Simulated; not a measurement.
# Te2SbCd, r2SCAN: a self-consistent calculation at fixed positions

Program: an electronic-structure code (development build), plane waves with its own PAW datasets. The cell is a known structure type with other elements put in, then strained and with its atoms displaced. It was generated, and needn't be a real material.

## Input

Lengths are in Å, energies in eV and positions fractional. Keys for the starting density, mixing and convergence are left out.

```yaml
crystal:
  lattice:
    - [2.134817, 3.69477, 0.015938]
    - [-2.127331, 3.690448, 0.016131]
    - [-0.002834, -2.429235, 7.517693]
  atoms:
    - { symbol: Te, position: [0.254082, 0.242572, 0.727546] }
    - { symbol: Te, position: [0.764517, 0.76998, 0.268837] }
    - { symbol: Sb, position: [0.492618, 0.507689, 0.502966] }
    - { symbol: Cd, position: [0.994957, 0.010378, 0.991865] }
kpoints:
  mp_grid: { grid: [5, 5, 3], shift: [0.0, 0.0, 0.0] }
magnetization:
  spin_polarized: false
scf:
  occupations: { method: fermi_dirac, width: 0.0531 }
  lower_state_search: "off"
hamiltonian:
  pseudopotentials: { kind: paw }
  xc: r2scan
basis:
  ecutwfc: 500
```

## Result

- Free energy: -28757.3892 eV per cell, -7189.3473 eV per atom (its zero depends on the PAW datasets)
- Energy extrapolated to zero smearing: -28757.3806 eV per cell
- Valence electrons: 67
- k-points at the start of the run: 38
- Spin: not polarised

Electrons near each atom are the smooth valence density's integral over a sphere (radii in Å: Te 1.40, Sb 1.40, Cd 1.40). The spheres may overlap, only waves up to 11 Å⁻¹ are summed, and the values aren't ionic charges.

| Atom | Electrons |
|---|---|
| Te 1 | 14.13 |
| Te 2 | 14.10 |
| Sb 3 | 12.99 |
| Cd 4 | 18.58 |

Long-wave Fourier components of the smooth valence density, as its integral over the cell times exp(-iG·r), in electrons:

| h k l | d, Å | Re | Im |
|---|---|---|---|
| 0 0 1 | 7.528 | 1.31 | 1.14 |
| 0 0 2 | 3.764 | 3.99 | 0.69 |
| 1 0 0 | 3.649 | 5.61 | -0.02 |
| 0 1 0 | 3.643 | 6.74 | -0.56 |
| 1 1 -1 | 3.639 | 5.06 | -1.44 |
| 1 1 0 | 3.519 | 3.66 | 1.55 |
| 1 0 -1 | 3.507 | 3.55 | 1.82 |
| 0 1 -1 | 3.501 | 3.37 | -0.93 |
| 1 0 1 | 3.098 | 41.8 | 0.48 |
| 0 1 1 | 3.094 | 41.6 | -1.32 |
| 1 1 -2 | 3.078 | 41.4 | -3.83 |
| 1 1 1 | 2.871 | 8.96 | 0.03 |
| 1 0 -2 | 2.854 | 8.54 | -1.95 |
| 0 1 -2 | 2.851 | 7.43 | -2.27 |

This state isn't known to be the ground state.
